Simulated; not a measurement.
# Li4SnCdZn2, r2SCAN: a self-consistent calculation at fixed positions

Program: an electronic-structure code (development build), plane waves with its own PAW datasets. The cell is a crystal's, with a point defect. It was generated, and needn't be a real material.

## Input

Lengths are in Å, energies in eV and positions fractional. Keys for the starting density, mixing and convergence are left out.

```yaml
crystal:
  lattice:
    - [-3.321709, -0.015515, 3.344594]
    - [3.379071, 0.039469, 3.401956]
    - [0.054983, 6.725377, 0.023954]
  atoms:
    - { symbol: Li, position: [0.954465, 0.539788, 0.272935] }
    - { symbol: Li, position: [0.446783, 0.018869, 0.79352] }
    - { symbol: Li, position: [0.031564, 0.499031, 0.710238] }
    - { symbol: Li, position: [0.543318, 0.987287, 0.313397] }
    - { symbol: Sn, position: [0.978203, 0.988184, 0.015092] }
    - { symbol: Cd, position: [0.496946, 0.485191, 0.504295] }
    - { symbol: Zn, position: [0.020629, 0.042612, 0.516851] }
    - { symbol: Zn, position: [0.437166, 0.456442, 0.001475] }
kpoints:
  mp_grid: { grid: [4, 4, 3], shift: [0.5, 0.0, 0.0] }
magnetization:
  spin_polarized: false
scf:
  occupations: { method: gaussian, width: 0.0409 }
  lower_state_search: "off"
hamiltonian:
  pseudopotentials: { kind: paw }
  xc: r2scan
basis:
  ecutwfc: 500
```

## Result

- Free energy: -21779.4507 eV per cell, -2722.4313 eV per atom (its zero depends on the PAW datasets)
- Energy extrapolated to zero smearing: -21779.4474 eV per cell
- Valence electrons: 70
- k-points at the start of the run: 24
- Spin: not polarised

Electrons near each atom are the smooth valence density's integral over a sphere (radii in Å: Li 1.40, Sn 1.40, Cd 1.40, Zn 1.40). The spheres may overlap, only waves up to 11 Å⁻¹ are summed, and the values aren't ionic charges.

| Atom | Electrons |
|---|---|
| Li 1 | 2.67 |
| Li 2 | 2.75 |
| Li 3 | 2.71 |
| Li 4 | 2.70 |
| Sn 5 | 12.18 |
| Cd 6 | 18.73 |
| Zn 7 | 11.04 |
| Zn 8 | 10.98 |

Long-wave Fourier components of the smooth valence density, as its integral over the cell times exp(-iG·r), in electrons:

| h k l | d, Å | Re | Im |
|---|---|---|---|
| 0 0 1 | 6.725 | -7.24 | 0.45 |
| 0 1 0 | 4.794 | -5.64 | -5.78 |
| 1 0 0 | 4.714 | -5.16 | -4.02 |
| 0 1 1 | 3.935 | 8.94 | 1.67 |
| 0 1 -1 | 3.874 | 6.20 | 2.12 |
| 1 0 -1 | 3.872 | 4.03 | -0.87 |
| 1 0 1 | 3.848 | 8.91 | -1.52 |
| 1 1 0 | 3.373 | 30.7 | 5.85 |
| 0 0 2 | 3.362 | 34.2 | -2.43 |
| 1 -1 0 | 3.350 | 33.8 | 1.02 |
| 1 1 1 | 3.023 | -4.80 | 8.78 |
| 1 -1 -1 | 3.018 | -4.39 | 0.71 |
| 1 1 -1 | 3.007 | -6.44 | 8.02 |
| 1 -1 1 | 2.979 | -4.33 | 1.14 |

This state isn't known to be the ground state.
